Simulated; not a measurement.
# Zr2Cr4, PBEsol: a self-consistent calculation at fixed positions

Program: an electronic-structure code (development build), plane waves with its own PAW datasets. The cell is strained, with displaced atoms. It was generated, and needn't be a real material.

## Input

Lengths are in Å, energies in eV and positions fractional. Keys for the starting density, mixing and convergence are left out.

```yaml
crystal:
  lattice:
    - [0.057703, 3.666731, 3.688513]
    - [3.571596, 0.121835, 3.624381]
    - [3.605601, 3.636604, 0.08783]
  atoms:
    - { symbol: Zr, position: [0.991912, 0.027139, 0.968484] }
    - { symbol: Zr, position: [0.275541, 0.24283, 0.229712] }
    - { symbol: Cr, position: [0.627417, 0.620196, 0.627271] }
    - { symbol: Cr, position: [0.123661, 0.612303, 0.646022] }
    - { symbol: Cr, position: [0.645337, 0.619743, 0.104193] }
    - { symbol: Cr, position: [0.600663, 0.140993, 0.638209] }
kpoints:
  mp_grid: { grid: [4, 5, 5], shift: [0.0, 0.5, 0.0] }
magnetization:
  spin_polarized: false
scf:
  occupations: { method: fermi_dirac, width: 0.0223 }
  lower_state_search: "off"
hamiltonian:
  pseudopotentials: { kind: paw }
  xc: pbesol
basis:
  ecutwfc: 420
```

## Result

- Free energy: -21653.6681 eV per cell, -3608.9447 eV per atom (its zero depends on the PAW datasets)
- Energy extrapolated to zero smearing: -21653.6650 eV per cell
- Valence electrons: 80
- k-points at the start of the run: 51
- Spin: not polarised

Electrons near each atom are the smooth valence density's integral over a sphere (radii in Å: Zr 1.40, Cr 1.40). The spheres may overlap, only waves up to 11 Å⁻¹ are summed, and the values aren't ionic charges.

| Atom | Electrons |
|---|---|
| Zr 1 | 10.18 |
| Zr 2 | 10.17 |
| Cr 3 | 13.69 |
| Cr 4 | 13.74 |
| Cr 5 | 13.74 |
| Cr 6 | 13.77 |

Long-wave Fourier components of the smooth valence density, as the integral over the cell of the density times exp(-iG·r), in electrons:

| h k l | d, Å | Re | Im |
|---|---|---|---|
| 1 1 1 | 4.245 | -8.21 | -6.80 |
| 1 0 0 | 4.154 | -8.93 | 8.11 |
| 0 0 1 | 4.110 | -3.99 | 12.2 |
| 0 1 0 | 4.058 | -9.44 | 4.48 |
| 1 1 0 | 3.610 | -2.34 | -0.04 |
| 1 0 1 | 3.587 | 1.48 | 1.95 |
| 0 1 1 | 3.559 | -0.07 | -1.34 |
| 2 1 1 | 2.600 | 9.63 | 0.57 |
| 1 1 2 | 2.559 | 9.29 | -1.72 |
| 1 2 1 | 2.542 | 9.50 | 1.55 |
| 1 0 -1 | 2.527 | 9.27 | 0.88 |
| 1 -1 0 | 2.495 | 9.17 | -3.07 |
| 0 1 -1 | 2.493 | 8.70 | 1.03 |
| 2 2 1 | 2.207 | 14.4 | -13.4 |

This state isn't known to be the ground state. Spin polarisation was switched off, and a magnetic state may lie much lower.
